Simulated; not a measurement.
# Si4O8, RPBE: a self-consistent calculation at fixed positions

Program: an electronic-structure code (development build), plane waves with its own PAW datasets. The cell matches entry 9015791 of the Crystallography Open Database, at 0.987 times its volume per atom.

## Input

Lengths are in Å, energies in eV and positions fractional. Keys for the starting density, mixing and convergence are left out.

```yaml
crystal:
  lattice:
    - [4.88626053, 0.0, 0.0]
    - [0.0, 4.88626053, 0.0]
    - [0.0, 0.0, 6.75395099]
  atoms:
    - { symbol: Si, position: [0.3083, 0.3083, 0.0] }
    - { symbol: Si, position: [0.1917, 0.8083, 0.25] }
    - { symbol: Si, position: [0.6917, 0.6917, 0.5] }
    - { symbol: Si, position: [0.8083, 0.1917, 0.75] }
    - { symbol: O, position: [0.2387, 0.1161, 0.1865] }
    - { symbol: O, position: [0.3839, 0.7387, 0.4365] }
    - { symbol: O, position: [0.7613, 0.8839, 0.6865] }
    - { symbol: O, position: [0.6161, 0.2613, 0.9365] }
    - { symbol: O, position: [0.7387, 0.3839, 0.5635] }
    - { symbol: O, position: [0.8839, 0.7613, 0.3135] }
    - { symbol: O, position: [0.2613, 0.6161, 0.0635] }
    - { symbol: O, position: [0.1161, 0.2387, 0.8135] }
kpoints:
  mp_grid: { grid: [4, 4, 3], shift: [0.0, 0.0, 0.5] }
magnetization:
  spin_polarized: false
scf:
  occupations: { method: gaussian, width: 0.1147 }
  lower_state_search: "off"
hamiltonian:
  pseudopotentials: { kind: paw }
  xc: rpbe
basis:
  ecutwfc: 420
```

## Result

- Free energy: -7122.2068 eV per cell, -593.5172 eV per atom (its zero depends on the PAW datasets)
- Energy extrapolated to zero smearing: -7122.2068 eV per cell
- Valence electrons: 64
- k-points at the start of the run: 12
- Spin: not polarised

Electrons near each atom are the smooth valence density's integral over a sphere (radii in Å: Si 1.40, O 0.95). The spheres may overlap, only waves up to 11 Å⁻¹ are summed, and the values aren't ionic charges.

| Atom | Electrons |
|---|---|
| Si 1 | 7.79 |
| Si 2 | 7.79 |
| Si 3 | 7.79 |
| Si 4 | 7.79 |
| O 5 | 6.04 |
| O 6 | 6.04 |
| O 7 | 6.04 |
| O 8 | 6.04 |
| O 9 | 6.04 |
| O 10 | 6.04 |
| O 11 | 6.04 |
| O 12 | 6.04 |

Long-wave Fourier components of the smooth valence density, as its integral over the cell times exp(-iG·r), in electrons:

| h k l | d, Å | Re | Im |
|---|---|---|---|
| 0 1 1 | 3.959 | 12.9 | -12.9 |
| 0 1 -1 | 3.959 | -12.9 | -12.9 |
| 1 0 1 | 3.959 | -12.9 | -12.9 |
| 1 0 -1 | 3.959 | 12.9 | -12.9 |
| 1 1 0 | 3.455 | 2.65 | 0.00 |
| 1 -1 0 | 3.455 | 2.65 | 0.00 |
| 1 1 1 | 3.076 | 0.00 | 7.40 |
| 1 1 -1 | 3.076 | 0.00 | 7.40 |
| 1 -1 1 | 3.076 | -7.40 | 0.00 |
| 1 -1 -1 | 3.076 | 7.40 | 0.00 |
| 0 1 2 | 2.778 | -11.0 | 0.00 |
| 0 1 -2 | 2.778 | -11.0 | 0.00 |
| 1 0 2 | 2.778 | -11.0 | 0.00 |
| 1 0 -2 | 2.778 | -11.0 | 0.00 |

This state isn't known to be the ground state.
